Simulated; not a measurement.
# Pt7Sb4Sm3, r2SCAN: a self-consistent calculation at fixed positions

Program: an electronic-structure code (development build), plane waves with its own PAW datasets. The cell is a slab in vacuum. It was generated, and needn't be a real material.

## Input

Lengths are in Å, energies in eV and positions fractional. Keys for the starting density, mixing and convergence are left out.

```yaml
crystal:
  lattice:
    - [8.76545, 0.0, 0.0]
    - [1.173263, 4.28202, 0.0]
    - [0.0, 0.0, 24.48007341]
  atoms:
    - { symbol: Pt, position: [0.610314, 0.962857, 0.41466932] }
    - { symbol: Pt, position: [0.15636, 0.700689, 0.59567605] }
    - { symbol: Sb, position: [0.764679, 0.96984, 0.61528157] }
    - { symbol: Sb, position: [0.029761, 0.758951, 0.41030261] }
    - { symbol: Pt, position: [0.813849, 0.297484, 0.37528214] }
    - { symbol: Pt, position: [0.952017, 0.30242, 0.65277882] }
    - { symbol: Sm, position: [0.268748, 0.161233, 0.40468625] }
    - { symbol: Sm, position: [0.500148, 0.606515, 0.62295148] }
    - { symbol: Pt, position: [0.524906, 0.501975, 0.34722118] }
    - { symbol: Sm, position: [0.874446, 0.401693, 0.51595756] }
    - { symbol: Sb, position: [0.26694, 0.131294, 0.57151349] }
    - { symbol: Sb, position: [0.504245, 0.531337, 0.46935041] }
    - { symbol: Pt, position: [0.593489, 0.963889, 0.55180613] }
    - { symbol: Pt, position: [0.205738, 0.640827, 0.47708126] }
kpoints:
  mp_grid: { grid: [2, 4, 1], shift: [0.5, 0.5, 0.0] }
magnetization:
  spin_polarized: false
scf:
  occupations: { method: fermi_dirac, width: 0.0479 }
hamiltonian:
  pseudopotentials: { kind: paw }
  xc: r2scan
efield:
  axis: 3
  dipole_correction: true
basis:
  ecutwfc: 500
```

## Result

- Free energy: -138513.1018 eV per cell, -9893.7930 eV per atom (its zero depends on the PAW datasets)
- Energy extrapolated to zero smearing: -138513.0128 eV per cell
- Valence electrons: 234
- k-points at the start of the run: 4
- Spin: not polarised

Electrons near each atom are the smooth valence density's integral over a sphere (radii in Å: Pt 1.40, Sb 1.40, Sm 1.40). The spheres may overlap, only waves up to 11 Å⁻¹ are summed, and the values aren't ionic charges.

| Atom | Electrons |
|---|---|
| Pt 1 | 16.91 |
| Pt 2 | 17.09 |
| Sb 3 | 13.62 |
| Sb 4 | 13.52 |
| Pt 5 | 16.83 |
| Pt 6 | 16.74 |
| Sm 7 | 13.78 |
| Sm 8 | 13.83 |
| Pt 9 | 16.85 |
| Sm 10 | 13.58 |
| Sb 11 | 13.35 |
| Sb 12 | 13.19 |
| Pt 13 | 17.45 |
| Pt 14 | 17.43 |

Long-wave Fourier components of the smooth valence density, as its integral over the cell times exp(-iG·r), in electrons:

| h k l | d, Å | Re | Im |
|---|---|---|---|
| 0 0 1 | 24.480 | -190 | 0.71 |
| 0 0 2 | 12.240 | 84.5 | -0.39 |
| 1 0 0 | 8.454 | -13.2 | 6.88 |
| 0 0 3 | 8.160 | 18.2 | -1.03 |
| 1 0 1 | 7.991 | 15.3 | 16.0 |
| 1 0 -1 | 7.991 | 8.17 | -16.8 |
| 1 0 2 | 6.956 | -13.2 | -29.4 |
| 1 0 -2 | 6.956 | -3.02 | 3.17 |
| 0 0 4 | 6.120 | -68.3 | 2.60 |
| 1 0 3 | 5.871 | 7.05 | 21.1 |
| 1 0 -3 | 5.871 | 0.90 | 20.9 |
| 1 0 4 | 4.957 | 1.83 | 0.88 |
| 1 0 -4 | 4.957 | -3.23 | -30.8 |
| 0 0 5 | 4.896 | 59.1 | -3.18 |

This state isn't known to be the ground state.
